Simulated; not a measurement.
# Mg2CdTe4, r2SCAN with spin-orbit coupling: a self-consistent calculation at fixed positions

Program: an electronic-structure code (development build), plane waves with its own PAW datasets. The cell is a known structure type with other elements put in, then strained and with its atoms displaced. It was generated, and needn't be a real material.

## Input

Lengths are in Å, energies in eV and positions fractional. Keys for the starting density, mixing and convergence are left out.

```yaml
crystal:
  lattice:
    - [-0.030796, 6.199209, -0.005977]
    - [6.164106, -0.030796, 0.018677]
    - [3.047634, 3.090294, -6.328673]
  atoms:
    - { symbol: Mg, position: [0.518791, 0.481208, 0.988327] }
    - { symbol: Cd, position: [0.993851, 0.008124, 0.038552] }
    - { symbol: Mg, position: [0.754566, 0.264681, 0.476436] }
    - { symbol: Te, position: [0.377707, 0.359724, 0.769925] }
    - { symbol: Te, position: [0.617747, 0.135811, 0.247962] }
    - { symbol: Te, position: [0.897722, 0.866631, 0.775886] }
    - { symbol: Te, position: [0.118812, 0.672282, 0.228066] }
kpoints:
  mp_grid: { grid: [3, 3, 3], shift: [0.5, 0.5, 0.0] }
magnetization:
  noncollinear: true
  spin_orbit: true
scf:
  occupations: { method: fermi_dirac, width: 0.1341 }
hamiltonian:
  pseudopotentials: { kind: paw_fr }
  xc: r2scan
basis:
  ecutwfc: 500
```

## Result

- Free energy: -40048.2953 eV per cell, -5721.1850 eV per atom (its zero depends on the PAW datasets)
- Energy extrapolated to zero smearing: -40048.1405 eV per cell
- Valence electrons: 104
- k-points at the start of the run: 14
- Spin: spinor wavefunctions, with every site's spin moment under 0.01 μB

Electrons near each atom are the smooth valence density's integral over a sphere (radii in Å: Mg 1.40, Cd 1.40, Te 1.40). The spheres may overlap, only waves up to 11 Å⁻¹ are summed, and the values aren't ionic charges.

| Atom | Electrons |
|---|---|
| Mg 1 | 9.10 |
| Cd 2 | 19.13 |
| Mg 3 | 8.92 |
| Te 4 | 14.24 |
| Te 5 | 14.30 |
| Te 6 | 14.10 |
| Te 7 | 14.27 |

Long-wave Fourier components of the smooth valence density, as its integral over the cell times exp(-iG·r), in electrons:

| h k l | d, Å | Re | Im |
|---|---|---|---|
| 0 0 1 | 6.335 | 23.6 | -5.12 |
| 1 0 1 | 5.572 | 12.6 | -11.5 |
| 1 0 0 | 5.564 | 10.1 | 8.96 |
| 0 1 0 | 5.556 | 11.0 | -9.13 |
| 0 1 1 | 5.530 | 9.42 | 1.49 |
| 1 -1 0 | 4.393 | 16.3 | -10.1 |
| 1 1 1 | 4.349 | 15.9 | -1.69 |
| 1 -1 1 | 3.619 | 29.7 | 39.4 |
| 1 -1 -1 | 3.600 | 31.9 | -41.3 |
| 1 1 0 | 3.591 | 33.1 | 41.8 |
| 1 1 2 | 3.581 | 22.0 | -46.9 |
| 0 1 -1 | 3.494 | 6.77 | 12.9 |
| 1 0 2 | 3.493 | 1.47 | 0.35 |
| 1 0 -1 | 3.487 | 5.65 | -3.49 |

This state isn't known to be the ground state.
